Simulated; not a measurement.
# SeH4Ba2Al2Ge2, a composed functional: a self-consistent calculation at fixed positions

Program: an electronic-structure code (development build), plane waves with its own PAW datasets. The cell is a stack of two films. It was generated, and needn't be a real material.

## Input

Lengths are in Å, energies in eV and positions fractional. Keys for the starting density, mixing and convergence are left out.

```yaml
crystal:
  lattice:
    - [4.210117, -0.024193, -0.032098]
    - [2.084106, 3.572062, -0.016151]
    - [-0.110614, -0.000407, 14.476931]
  atoms:
    - { symbol: Se, position: [0.214257, 0.079181, 0.112959] }
    - { symbol: H, position: [0.51969, 0.42316, 0.172931] }
    - { symbol: H, position: [0.874196, 0.733692, 0.059485] }
    - { symbol: Ba, position: [0.792833, 0.055842, 0.532384] }
    - { symbol: Ba, position: [0.798795, 0.049787, 0.893606] }
    - { symbol: Al, position: [0.470057, 0.730166, 0.374111] }
    - { symbol: Al, position: [0.429048, 0.750475, 0.724637] }
    - { symbol: Ge, position: [0.104398, 0.385321, 0.343545] }
    - { symbol: Ge, position: [0.143877, 0.373254, 0.698232] }
    - { symbol: H, position: [0.477081, 0.729101, 0.483573] }
    - { symbol: H, position: [0.472953, 0.702923, 0.842375] }
kpoints:
  mp_grid: { grid: [5, 5, 2], shift: [0.5, 0.5, 0.5] }
magnetization:
  spin_polarized: false
scf:
  occupations: { method: fermi_dirac }
  lower_state_search: "off"
hamiltonian:
  pseudopotentials: { kind: paw }
  xc: { exchange: r2scan, correlation: pbe }
basis:
  ecutwfc: 500
```

## Result

- Free energy: -27154.7368 eV per cell, -2468.6124 eV per atom (its zero depends on the PAW datasets)
- Energy extrapolated to zero smearing: -27154.6676 eV per cell
- Valence electrons: 74
- k-points at the start of the run: 25
- Spin: not polarised

Electrons near each atom are the smooth valence density's integral over a sphere (radii in Å: Se 1.40, H 0.66, Ba 1.40, Al 1.40, Ge 1.40). The spheres may overlap, only waves up to 11 Å⁻¹ are summed, and the values aren't ionic charges.

| Atom | Electrons |
|---|---|
| Se 1 | 14.61 |
| H 2 | 0.42 |
| H 3 | 0.48 |
| Ba 4 | 7.42 |
| Ba 5 | 7.38 |
| Al 6 | 2.43 |
| Al 7 | 2.38 |
| Ge 8 | 13.06 |
| Ge 9 | 13.29 |
| H 10 | 0.76 |
| H 11 | 0.72 |

Long-wave Fourier components of the smooth valence density, as its integral over the cell times exp(-iG·r), in electrons:

| h k l | d, Å | Re | Im |
|---|---|---|---|
| 0 0 1 | 14.476 | -3.44 | -0.69 |
| 0 0 2 | 7.238 | -5.47 | -4.87 |
| 0 0 3 | 4.825 | 6.36 | -14.9 |
| 1 0 0 | 3.648 | 16.9 | -18.2 |
| 0 0 4 | 3.619 | -17.3 | -2.12 |
| 1 1 0 | 3.612 | -18.0 | -6.25 |
| 0 1 0 | 3.584 | 2.47 | -19.5 |
| 1 0 -1 | 3.549 | 4.20 | -0.89 |
| 1 0 1 | 3.527 | -11.4 | -4.39 |
| 1 1 -1 | 3.515 | 16.7 | -10.7 |
| 1 1 1 | 3.493 | -5.02 | -4.80 |
| 0 1 -1 | 3.479 | 15.6 | 5.35 |
| 0 1 1 | 3.479 | 11.7 | -1.52 |
| 1 0 -2 | 3.275 | 6.03 | 11.4 |

This state isn't known to be the ground state.
